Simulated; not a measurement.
# S4MnGa2, a composed functional: a self-consistent calculation at fixed positions

Program: an electronic-structure code (development build), plane waves with its own PAW datasets. The cell is a known structure type with other elements put in, then strained and with its atoms displaced. It was generated, and needn't be a real material.

## Input

Lengths are in Å, energies in eV and positions fractional. Keys for the starting density, mixing and convergence are left out.

```yaml
crystal:
  lattice:
    - [-0.02161, 5.370836, -0.05597]
    - [5.349313, -0.02161, -0.016514]
    - [2.679505, 2.727664, -5.213562]
  atoms:
    - { symbol: S, position: [0.334013, 0.380291, 0.768327] }
    - { symbol: S, position: [0.636196, 0.118602, 0.283303] }
    - { symbol: S, position: [0.886371, 0.87418, 0.774623] }
    - { symbol: S, position: [0.105018, 0.659859, 0.281149] }
    - { symbol: Mn, position: [0.276969, 0.729065, 0.5135] }
    - { symbol: Ga, position: [0.731468, 0.244231, 0.527875] }
    - { symbol: Ga, position: [0.015598, 0.012268, 0.953352] }
kpoints:
  mp_grid: { grid: [4, 4, 4], shift: [0.5, 0.0, 0.5] }
magnetization:
  spin_polarized: false
scf:
  occupations: { method: fermi_dirac }
  lower_state_search: "off"
hamiltonian:
  pseudopotentials: { kind: paw }
  xc: { exchange: r2scan, correlation: pbe }
basis:
  ecutwfc: 500
```

## Result

- Free energy: -15108.3413 eV per cell, -2158.3345 eV per atom (its zero depends on the PAW datasets)
- Energy extrapolated to zero smearing: -15108.2813 eV per cell
- Valence electrons: 65
- k-points at the start of the run: 32
- Spin: not polarised

Electrons near each atom are the smooth valence density's integral over a sphere (radii in Å: S 1.32, Mn 1.40, Ga 1.40). The spheres may overlap, only waves up to 11 Å⁻¹ are summed, and the values aren't ionic charges.

| Atom | Electrons |
|---|---|
| S 1 | 5.74 |
| S 2 | 5.49 |
| S 3 | 5.68 |
| S 4 | 5.45 |
| Mn 5 | 14.88 |
| Ga 6 | 12.17 |
| Ga 7 | 12.74 |

Long-wave Fourier components of the smooth valence density, as its integral over the cell times exp(-iG·r), in electrons:

| h k l | d, Å | Re | Im |
|---|---|---|---|
| 0 0 1 | 5.176 | -13.8 | 6.27 |
| 1 0 1 | 4.808 | 14.9 | 3.91 |
| 0 1 1 | 4.764 | 13.1 | -0.52 |
| 0 1 0 | 4.740 | 10.2 | 1.72 |
| 1 0 0 | 4.727 | 9.06 | -3.11 |
| 1 -1 0 | 3.805 | -10.9 | 2.42 |
| 1 1 1 | 3.774 | -11.6 | 1.30 |
| 1 -1 1 | 3.081 | 28.4 | 8.45 |
| 1 1 2 | 3.078 | 24.0 | -10.7 |
| 1 -1 -1 | 3.051 | 30.7 | -13.0 |
| 1 1 0 | 3.023 | 28.1 | 10.1 |
| 1 0 2 | 2.931 | 5.18 | 3.90 |
| 0 1 2 | 2.908 | 4.68 | 6.19 |
| 0 1 -1 | 2.892 | 8.10 | -3.89 |

This state isn't known to be the ground state.
